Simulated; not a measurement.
# O8Ag5NiAs2, PBE: a self-consistent calculation at fixed positions

Program: an electronic-structure code (development build), plane waves with its own PAW datasets. The cell is a crystal's, with a point defect. It was generated, and needn't be a real material.

## Input

Lengths are in Å, energies in eV and positions fractional. Keys for the starting density, mixing and convergence are left out.

```yaml
crystal:
  lattice:
    - [6.089615, -0.032234, 0.034879]
    - [-0.032234, 6.102781, -0.02107]
    - [0.034879, -0.02107, 6.10748]
  atoms:
    - { symbol: O, position: [0.344417, 0.350853, 0.330604] }
    - { symbol: O, position: [0.853313, 0.145549, 0.157512] }
    - { symbol: O, position: [0.653263, 0.639962, 0.336952] }
    - { symbol: O, position: [0.156493, 0.856412, 0.132947] }
    - { symbol: O, position: [0.34604, 0.640558, 0.650996] }
    - { symbol: O, position: [0.836956, 0.8522, 0.856619] }
    - { symbol: O, position: [0.669613, 0.34248, 0.65603] }
    - { symbol: O, position: [0.147986, 0.132678, 0.8395] }
    - { symbol: Ag, position: [0.495386, 0.250624, 0.030075] }
    - { symbol: Ag, position: [0.763268, 0.978789, 0.512884] }
    - { symbol: Ag, position: [0.497354, 0.75147, 0.996748] }
    - { symbol: Ni, position: [0.251531, 0.011845, 0.499864] }
    - { symbol: Ag, position: [0.023628, 0.506544, 0.257418] }
    - { symbol: Ag, position: [0.996196, 0.49806, 0.773553] }
    - { symbol: As, position: [0.991384, 0.993547, 0.990235] }
    - { symbol: As, position: [0.526686, 0.499695, 0.494182] }
kpoints:
  mp_grid: { grid: [3, 3, 3], shift: [0.5, 0.0, 0.0] }
magnetization:
  spin_polarized: false
scf:
  occupations: { method: fermi_dirac }
  lower_state_search: "off"
hamiltonian:
  pseudopotentials: { kind: paw }
  xc: pbe
basis:
  ecutwfc: 420
```

## Result

- Free energy: -58028.7355 eV per cell, -3626.7960 eV per atom (its zero depends on the PAW datasets)
- Energy extrapolated to zero smearing: -58028.5994 eV per cell
- Valence electrons: 191
- k-points at the start of the run: 14
- Spin: not polarised

Electrons near each atom are the smooth valence density's integral over a sphere (radii in Å: O 0.95, Ag 1.40, Ni 1.38, As 1.40). The spheres may overlap, only waves up to 11 Å⁻¹ are summed, and the values aren't ionic charges.

| Atom | Electrons |
|---|---|
| O 1 | 5.73 |
| O 2 | 5.83 |
| O 3 | 6.03 |
| O 4 | 5.87 |
| O 5 | 5.73 |
| O 6 | 6.02 |
| O 7 | 5.78 |
| O 8 | 5.90 |
| Ag 9 | 17.94 |
| Ag 10 | 17.88 |
| Ag 11 | 17.92 |
| Ni 12 | 16.86 |
| Ag 13 | 17.90 |
| Ag 14 | 17.88 |
| As 15 | 18.96 |
| As 16 | 17.76 |

Long-wave Fourier components of the smooth valence density, as its integral over the cell times exp(-iG·r), in electrons:

| h k l | d, Å | Re | Im |
|---|---|---|---|
| 0 0 1 | 6.107 | 3.20 | -1.51 |
| 0 1 0 | 6.102 | 0.00 | 1.74 |
| 1 0 0 | 6.089 | 1.80 | 0.69 |
| 1 0 1 | 4.337 | 2.51 | 2.41 |
| 1 -1 0 | 4.333 | 11.2 | -0.46 |
| 0 1 -1 | 4.332 | 8.97 | -2.47 |
| 0 1 1 | 4.302 | 3.15 | 4.19 |
| 1 1 0 | 4.288 | 5.43 | 0.70 |
| 1 0 -1 | 4.288 | 10.5 | -6.29 |
| 1 -1 1 | 3.556 | -6.42 | 1.43 |
| 1 1 1 | 3.515 | 5.57 | 3.78 |
| 1 -1 -1 | 3.513 | -1.73 | 2.98 |
| 1 1 -1 | 3.504 | -4.39 | 2.25 |
| 0 0 2 | 3.054 | 33.0 | -0.18 |

This state isn't known to be the ground state.
